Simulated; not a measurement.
# Sr2SbCdO6, Hartree-Fock: a self-consistent calculation at fixed positions

Program: an electronic-structure code (development build), plane waves with its own PAW datasets. The cell is a known structure type with other elements put in, at an estimated volume. It was generated, and needn't be a real material.

## Input

Lengths are in Å, energies in eV and positions fractional. Keys for the starting density, mixing and convergence are left out.

```yaml
crystal:
  lattice:
    - [0.0, 5.588245, 0.0]
    - [5.588245, 0.0, 0.0]
    - [2.794123, 2.794123, -4.064776]
  atoms:
    - { symbol: Sr, position: [0.258, 0.758, 0.484] }
    - { symbol: Sr, position: [0.758, 0.258, 0.484] }
    - { symbol: Sb, position: [0.001, 0.001, 0.998] }
    - { symbol: Cd, position: [0.496, 0.496, 0.008] }
    - { symbol: O, position: [0.767, 0.767, 0.466] }
    - { symbol: O, position: [0.232, 0.232, 0.536] }
    - { symbol: O, position: [0.263, 0.263, 0.956] }
    - { symbol: O, position: [0.263, 0.781, 0.956] }
    - { symbol: O, position: [0.781, 0.781, 0.956] }
    - { symbol: O, position: [0.781, 0.263, 0.956] }
kpoints:
  mp_grid: { grid: [2, 2, 3], shift: [0, 0, 0] }
magnetization:
  spin_polarized: false
scf:
  occupations: { method: fermi_dirac }
hamiltonian:
  pseudopotentials: { kind: paw }
  xc: hf
basis:
  ecutwfc: 420
```

## Result

The hybrid ran on the mesh above. Its free energy and density were then corrected to a 4×4×5 mesh, by adding the change that a PBE run showed between the two meshes.

- Free energy: -24982.9163 eV per cell, -2498.2916 eV per atom (its zero depends on the PAW datasets)
- Valence electrons: 91
- k-points at the start of the run: 6
- Spin: not polarised

Electrons near each atom are the smooth valence density's integral over a sphere (radii in Å: Sr 1.40, Sb 1.40, Cd 1.40, O 0.95). The spheres may overlap, only waves up to 11 Å⁻¹ are summed, and the values aren't ionic charges.

| Atom | Electrons |
|---|---|
| Sr 1 | 7.93 |
| Sr 2 | 7.93 |
| Sb 3 | 14.59 |
| Cd 4 | 19.25 |
| O 5 | 5.88 |
| O 6 | 5.90 |
| O 7 | 5.89 |
| O 8 | 5.89 |
| O 9 | 5.89 |
| O 10 | 5.89 |

Long-wave Fourier components of the smooth valence density, as its integral over the cell times exp(-iG·r), in electrons:

| h k l | d, Å | Re | Im |
|---|---|---|---|
| 0 1 1 | 4.605 | -2.78 | 0.65 |
| 1 0 1 | 4.605 | -2.78 | 0.65 |
| 0 1 0 | 4.605 | -2.78 | -0.65 |
| 1 0 0 | 4.605 | -2.78 | -0.65 |
| 0 0 1 | 4.065 | 24.1 | 4.02 |
| 1 -1 0 | 3.951 | 24.5 | 0.00 |
| 1 1 1 | 3.951 | 24.5 | 0.00 |
| 1 1 2 | 2.833 | 21.0 | 0.33 |
| 1 -1 1 | 2.833 | 21.1 | 0.33 |
| 1 -1 -1 | 2.833 | 21.1 | -0.33 |
| 1 1 0 | 2.833 | 21.0 | -0.33 |
| 0 2 1 | 2.794 | 20.7 | 0.00 |
| 2 0 1 | 2.794 | 20.7 | 0.00 |
| 0 1 2 | 2.438 | -5.95 | 1.40 |

This state isn't known to be the ground state.
